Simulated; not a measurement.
# OC2PH, r2SCAN: a self-consistent calculation at fixed positions

Program: an electronic-structure code (development build), plane waves with its own PAW datasets. The system is an isolated atom, molecule or cluster in a periodic box.

## Input

Lengths are in Å, energies in eV and positions fractional. Keys for the starting density, mixing and convergence are left out.

```yaml
crystal:
  lattice:
    - [11.567669, 0.0, 0.0]
    - [0.0, 11.969308, 0.0]
    - [0.0, 0.0, 12.229835]
  atoms:
    - { symbol: O, position: [0.582151722, 0.393279274, 0.404255482], spin: 0.0 }
    - { symbol: C, position: [0.491210935, 0.396398107, 0.436466998], spin: -1.0 }
    - { symbol: C, position: [0.447401909, 0.477812482, 0.513053873], spin: 0.0 }
    - { symbol: P, position: [0.420178243, 0.606720726, 0.48456609], spin: 1.0 }
    - { symbol: H, position: [0.417848278, 0.449441541, 0.595744518], spin: 0.0 }
kpoints:
  mp_grid: { grid: [1, 1, 1], shift: [0.0, 0.0, 0.0] }
magnetization:
  spin_polarized: true
scf:
  occupations: { method: fermi_dirac }
hamiltonian:
  pseudopotentials: { kind: paw }
  xc: r2scan
basis:
  ecutwfc: 500
```

## Result

- Free energy: -1841.4691 eV per cell, -368.2938 eV per atom (its zero depends on the PAW datasets)
- Energy extrapolated to zero smearing: -1841.4688 eV per cell
- Valence electrons: 20
- k-points at the start of the run: 1
- Spin: collinear
- Total spin moment of the cell: about 0.0 μB

Electrons near each atom are the smooth valence density's integral over a sphere (radii in Å: O 0.95, C 1.06, P 1.39, H 0.66). The spheres may overlap, only waves up to 11 Å⁻¹ are summed, and the values aren't ionic charges. The spin moments are the program's own, from other spheres that don't overlap.

| Atom | Electrons | Spin moment, μB |
|---|---|---|
| O 1 | 6.07 | -0.12 |
| C 2 | 5.27 | -0.09 |
| C 3 | 4.50 | -0.04 |
| P 4 | 4.76 | 0.11 |
| H 5 | 0.81 | 0.03 |

Long-wave Fourier components of the smooth valence density, as the integral over the cell of the density times exp(-iG·r), in electrons:

| h k l | d, Å | Re | Im |
|---|---|---|---|
| 0 0 1 | 12.230 | -17.7 | -4.51 |
| 0 1 0 | 11.969 | -16.0 | -3.89 |
| 1 0 0 | 11.568 | -17.4 | -1.20 |
| 0 1 1 | 8.554 | 11.8 | 6.32 |
| 0 1 -1 | 8.554 | 16.7 | -0.23 |
| 1 0 1 | 8.404 | 17.1 | 5.41 |
| 1 0 -1 | 8.404 | 13.8 | -2.46 |
| 1 1 0 | 8.318 | 16.7 | 4.80 |
| 1 -1 0 | 8.318 | 11.3 | -2.52 |
| 1 1 1 | 6.878 | -13.9 | -8.27 |
| 1 1 -1 | 6.878 | -15.6 | -0.23 |
| 1 -1 1 | 6.878 | -13.8 | -0.13 |
| 1 -1 -1 | 6.878 | -6.64 | 3.27 |
| 0 0 2 | 6.115 | 11.9 | 7.06 |

This state isn't known to be the ground state.
